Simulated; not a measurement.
# Y2O2Br2, r2SCAN with spin-orbit coupling: a self-consistent calculation at fixed positions

Program: an electronic-structure code (development build), plane waves with its own PAW datasets. The cell is a known structure type with other elements put in, at an estimated volume. It was generated, and needn't be a real material.

## Input

Lengths are in Å, energies in eV and positions fractional. Keys for the starting density, mixing and convergence are left out.

```yaml
crystal:
  lattice:
    - [4.002785, 0.0, 0.0]
    - [0.0, 4.002785, 0.0]
    - [0.0, 0.0, 6.765661]
  atoms:
    - { symbol: "Y", position: [0.0, 0.5, 0.18] }
    - { symbol: "Y", position: [0.5, 0.0, 0.82] }
    - { symbol: O, position: [0.0, 0.0, 0.0] }
    - { symbol: O, position: [0.5, 0.5, 0.0] }
    - { symbol: Br, position: [0.0, 0.5, 0.64] }
    - { symbol: Br, position: [0.5, 0.0, 0.36] }
kpoints:
  mp_grid: { grid: [5, 5, 3], shift: [0.5, 0.5, 0.0] }
magnetization:
  noncollinear: true
  spin_orbit: true
scf:
  occupations: { method: fermi_dirac, width: 0.0293 }
hamiltonian:
  pseudopotentials: { kind: paw_fr }
  xc: r2scan
basis:
  ecutwfc: 500
```

## Result

- Free energy: -14439.3741 eV per cell, -2406.5623 eV per atom (its zero depends on the PAW datasets)
- Energy extrapolated to zero smearing: -14439.3741 eV per cell
- Valence electrons: 48
- k-points at the start of the run: 12
- Spin: spinor wavefunctions, with every site's spin moment under 0.01 μB

Electrons near each atom are the smooth valence density's integral over a sphere (radii in Å: Y 1.40, O 0.95, Br 1.40). The spheres may overlap, only waves up to 11 Å⁻¹ are summed, and the values aren't ionic charges.

| Atom | Electrons |
|---|---|
| Y 1 | 8.80 |
| Y 2 | 8.80 |
| O 3 | 5.73 |
| O 4 | 5.73 |
| Br 5 | 6.23 |
| Br 6 | 6.23 |

Long-wave Fourier components of the smooth valence density, as its integral over the cell times exp(-iG·r), in electrons:

| h k l | d, Å | Re | Im |
|---|---|---|---|
| 0 0 1 | 6.766 | 11.9 | 0.00 |
| 0 1 1 | 3.445 | 0.00 | 5.27 |
| 0 1 -1 | 3.445 | 0.00 | -5.27 |
| 1 0 1 | 3.445 | 0.00 | -5.27 |
| 1 0 -1 | 3.445 | 0.00 | 5.27 |
| 0 0 2 | 3.383 | 1.13 | 0.00 |
| 1 1 0 | 2.830 | -6.10 | 0.00 |
| 1 -1 0 | 2.830 | -6.10 | 0.00 |
| 1 1 1 | 2.611 | 7.32 | 0.00 |
| 1 1 -1 | 2.611 | 7.32 | 0.00 |
| 1 -1 1 | 2.611 | 7.32 | 0.00 |
| 1 -1 -1 | 2.611 | 7.32 | 0.00 |
| 0 1 2 | 2.584 | 0.00 | 10.9 |
| 0 1 -2 | 2.584 | 0.00 | -10.9 |

This state isn't known to be the ground state.
